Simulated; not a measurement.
# Y2V, a composed functional: a self-consistent calculation at fixed positions

Program: an electronic-structure code (development build), plane waves with its own PAW datasets. The cell is a known structure type with other elements put in, at an estimated volume. It was generated, and needn't be a real material.

## Input

Lengths are in Å, energies in eV and positions fractional. Keys for the starting density, mixing and convergence are left out.

```yaml
crystal:
  lattice:
    - [0.0, 0.0, 4.453629]
    - [3.199581, 0.0, 0.0]
    - [1.599791, 4.87731, -2.226815]
  atoms:
    - { symbol: "Y", position: [0.341, 0.659, 0.682] }
    - { symbol: "Y", position: [0.659, 0.341, 0.318] }
    - { symbol: V, position: [0.0, 0.0, 0.0] }
kpoints:
  mp_grid: { grid: [5, 6, 4], shift: [0.5, 0.0, 0.0] }
magnetization:
  spin_polarized: false
scf:
  occupations: { method: fermi_dirac, width: 0.0326 }
  lower_state_search: "off"
hamiltonian:
  pseudopotentials: { kind: paw }
  xc:
    exchange: { pbe: { weight: 1.0, kappa: 0.814, mu: 0.122 } }
    correlation: lyp
basis:
  ecutwfc: 420
```

## Result

- Free energy: -10451.1759 eV per cell, -3483.7253 eV per atom (its zero depends on the PAW datasets)
- Energy extrapolated to zero smearing: -10451.1646 eV per cell
- Valence electrons: 35
- k-points at the start of the run: 62
- Spin: not polarised

Electrons near each atom are the smooth valence density's integral over a sphere (radii in Å: Y 1.40, V 1.40). The spheres may overlap, only waves up to 11 Å⁻¹ are summed, and the values aren't ionic charges.

| Atom | Electrons |
|---|---|
| Y 1 | 9.10 |
| Y 2 | 9.10 |
| V 3 | 11.91 |

Long-wave Fourier components of the smooth valence density, as its integral over the cell times exp(-iG·r), in electrons:

| h k l | d, Å | Re | Im |
|---|---|---|---|
| 0 0 1 | 4.877 | 4.21 | 0.00 |
| 1 0 0 | 4.051 | 2.38 | 0.00 |
| 1 0 -1 | 4.051 | 2.38 | 0.00 |
| 0 1 0 | 3.040 | 2.61 | 0.00 |
| 0 1 1 | 3.040 | 2.60 | 0.00 |
| 1 0 1 | 2.626 | 16.2 | 0.00 |
| 1 0 -2 | 2.626 | 16.2 | 0.00 |
| 1 -1 -1 | 2.599 | 16.1 | 0.00 |
| 1 1 0 | 2.599 | 16.1 | 0.00 |
| 0 0 2 | 2.439 | 1.59 | 0.00 |
| 1 1 1 | 2.293 | 3.49 | 0.00 |
| 1 1 -1 | 2.293 | 3.49 | 0.00 |
| 1 -1 0 | 2.293 | 3.49 | 0.00 |
| 1 -1 -2 | 2.293 | 3.49 | 0.00 |

This state isn't known to be the ground state.
